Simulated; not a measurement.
# O7Li2Ta2LaLuSi2, r2SCAN: a self-consistent calculation at fixed positions

Program: an electronic-structure code (development build), plane waves with its own PAW datasets. The cell is a stack of two films. It was generated, and needn't be a real material.

## Input

Lengths are in Å, energies in eV and positions fractional. Keys for the starting density, mixing and convergence are left out.

```yaml
crystal:
  lattice:
    - [3.900833, 0.033222, -0.039263]
    - [-0.034521, -4.091289, -0.033775]
    - [-0.137579, 0.113898, 13.435738]
  atoms:
    - { symbol: O, position: [0.680475, 0.236868, 0.23358] }
    - { symbol: O, position: [0.182774, 0.74319, 0.342898] }
    - { symbol: O, position: [0.187501, 0.725707, 0.642866] }
    - { symbol: Li, position: [0.690235, 0.715267, 0.288565] }
    - { symbol: Li, position: [0.182173, 0.236438, 0.285227] }
    - { symbol: O, position: [0.682029, 0.729096, 0.500077] }
    - { symbol: O, position: [0.21043, 0.243724, 0.504327] }
    - { symbol: O, position: [0.195841, 0.23177, 0.072015] }
    - { symbol: O, position: [0.697125, 0.715874, 0.066367] }
    - { symbol: Ta, position: [0.680009, 0.225731, 0.093381] }
    - { symbol: Ta, position: [0.188664, 0.730599, 0.487576] }
    - { symbol: La, position: [0.677968, 0.23947, 0.643876] }
    - { symbol: Lu, position: [0.36442, 0.230166, 0.856798] }
    - { symbol: Si, position: [0.858178, 0.722027, 0.772183] }
    - { symbol: Si, position: [0.853759, 0.741027, 0.937413] }
kpoints:
  mp_grid: { grid: [5, 5, 2], shift: [0.5, 0.5, 0.5] }
magnetization:
  spin_polarized: false
scf:
  occupations: { method: fermi_dirac }
  lower_state_search: "off"
hamiltonian:
  pseudopotentials: { kind: paw }
  xc: r2scan
basis:
  ecutwfc: 500
```

## Result

- Free energy: -46578.7415 eV per cell, -3105.2494 eV per atom (its zero depends on the PAW datasets)
- Energy extrapolated to zero smearing: -46578.6647 eV per cell
- Valence electrons: 118
- k-points at the start of the run: 25
- Spin: not polarised

Electrons near each atom are the smooth valence density's integral over a sphere (radii in Å: O 0.95, Li 1.40, Ta 1.40, La 1.40, Lu 1.40, Si 1.40). The spheres may overlap, only waves up to 11 Å⁻¹ are summed, and the values aren't ionic charges.

| Atom | Electrons |
|---|---|
| O 1 | 5.76 |
| O 2 | 5.74 |
| O 3 | 5.68 |
| Li 4 | 2.97 |
| Li 5 | 2.95 |
| O 6 | 5.86 |
| O 7 | 5.78 |
| O 8 | 5.79 |
| O 9 | 5.81 |
| Ta 10 | 11.70 |
| Ta 11 | 11.79 |
| La 12 | 8.32 |
| Lu 13 | 22.86 |
| Si 14 | 3.67 |
| Si 15 | 3.75 |

Long-wave Fourier components of the smooth valence density, as its integral over the cell times exp(-iG·r), in electrons:

| h k l | d, Å | Re | Im |
|---|---|---|---|
| 0 0 1 | 13.432 | 1.95 | 7.93 |
| 0 0 2 | 6.716 | 12.0 | 0.41 |
| 0 0 3 | 4.477 | -19.7 | 0.72 |
| 0 1 0 | 4.090 | 0.78 | -16.7 |
| 0 1 -1 | 3.932 | -4.40 | -28.8 |
| 1 0 0 | 3.900 | -12.3 | -11.7 |
| 0 1 1 | 3.895 | 12.2 | -27.1 |
| 1 0 -1 | 3.766 | -25.8 | 15.9 |
| 1 0 1 | 3.725 | 0.32 | 2.02 |
| 0 1 -2 | 3.520 | -3.55 | 10.2 |
| 0 1 2 | 3.467 | 0.67 | 12.6 |
| 1 0 -2 | 3.403 | -19.4 | 1.05 |
| 0 0 4 | 3.358 | -10.6 | -20.8 |
| 1 0 2 | 3.343 | 27.6 | -9.24 |

This state isn't known to be the ground state.
